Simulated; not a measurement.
# Mg3Lu3Pt3, a composed functional: a self-consistent calculation at fixed positions

Program: an electronic-structure code (development build), plane waves with its own PAW datasets. The cell is a known structure type with other elements put in, then strained and with its atoms displaced. It was generated, and needn't be a real material.

## Input

Lengths are in Å, energies in eV and positions fractional. Keys for the starting density, mixing and convergence are left out.

```yaml
crystal:
  lattice:
    - [7.359892, 0.054968, 0.191359]
    - [-3.632342, 6.281666, -0.122353]
    - [0.106056, -0.01707, 3.868487]
  atoms:
    - { symbol: Mg, position: [0.767761, 0.986961, 0.498259] }
    - { symbol: Mg, position: [0.2519, 0.259211, 0.483882] }
    - { symbol: Mg, position: [0.02356, 0.786079, 0.546586] }
    - { symbol: Lu, position: [0.417902, 0.009865, 0.989737] }
    - { symbol: Lu, position: [0.618068, 0.609722, 0.001866] }
    - { symbol: Lu, position: [0.015316, 0.382576, 0.994766] }
    - { symbol: Pt, position: [0.98138, 0.98691, 0.006709] }
    - { symbol: Pt, position: [0.337053, 0.690431, 0.53103] }
    - { symbol: Pt, position: [0.661826, 0.329701, 0.503677] }
kpoints:
  mp_grid: { grid: [2, 2, 3], shift: [0, 0, 0] }
magnetization:
  spin_polarized: false
scf:
  occupations: { method: fermi_dirac, width: 0.1301 }
hamiltonian:
  pseudopotentials: { kind: paw }
  xc:
    exchange: pbe
    correlation: pbe
    exx: { coeff: 0.371, omega: 0.141 }
basis:
  ecutwfc: 420
```

## Result

The hybrid ran on the mesh above. Its free energy and density were then corrected to a 3×3×5 mesh, by adding the change that a PBE run showed between the two meshes.

- Free energy: -87555.9970 eV per cell, -9728.4441 eV per atom (its zero depends on the PAW datasets)
- Valence electrons: 159
- k-points at the start of the run: 8
- Spin: not polarised

Electrons near each atom are the smooth valence density's integral over a sphere (radii in Å: Mg 1.40, Lu 1.40, Pt 1.40). The spheres may overlap, only waves up to 11 Å⁻¹ are summed, and the values aren't ionic charges.

| Atom | Electrons |
|---|---|
| Mg 1 | 9.42 |
| Mg 2 | 9.18 |
| Mg 3 | 9.36 |
| Lu 4 | 22.87 |
| Lu 5 | 22.85 |
| Lu 6 | 22.81 |
| Pt 7 | 17.40 |
| Pt 8 | 17.14 |
| Pt 9 | 17.10 |

Long-wave Fourier components of the smooth valence density, as its integral over the cell times exp(-iG·r), in electrons:

| h k l | d, Å | Re | Im |
|---|---|---|---|
| 1 0 0 | 6.395 | -4.82 | 2.38 |
| 1 -1 0 | 6.310 | -1.61 | 2.85 |
| 0 1 0 | 6.308 | 1.40 | 0.50 |
| 0 0 1 | 3.864 | 21.9 | 5.43 |
| 2 -1 0 | 3.676 | 14.7 | 36.4 |
| 1 1 0 | 3.675 | 3.77 | -22.0 |
| 1 -2 0 | 3.627 | 1.29 | -26.0 |
| 1 -1 1 | 3.372 | 7.33 | -0.72 |
| 1 0 1 | 3.370 | 7.80 | 3.93 |
| 0 1 -1 | 3.309 | 8.08 | -1.20 |
| 0 1 1 | 3.282 | -0.20 | -1.50 |
| 1 0 -1 | 3.248 | 2.97 | 3.85 |
| 1 -1 -1 | 3.224 | 5.14 | 7.63 |
| 2 0 0 | 3.197 | 21.5 | -3.54 |

This state isn't known to be the ground state.
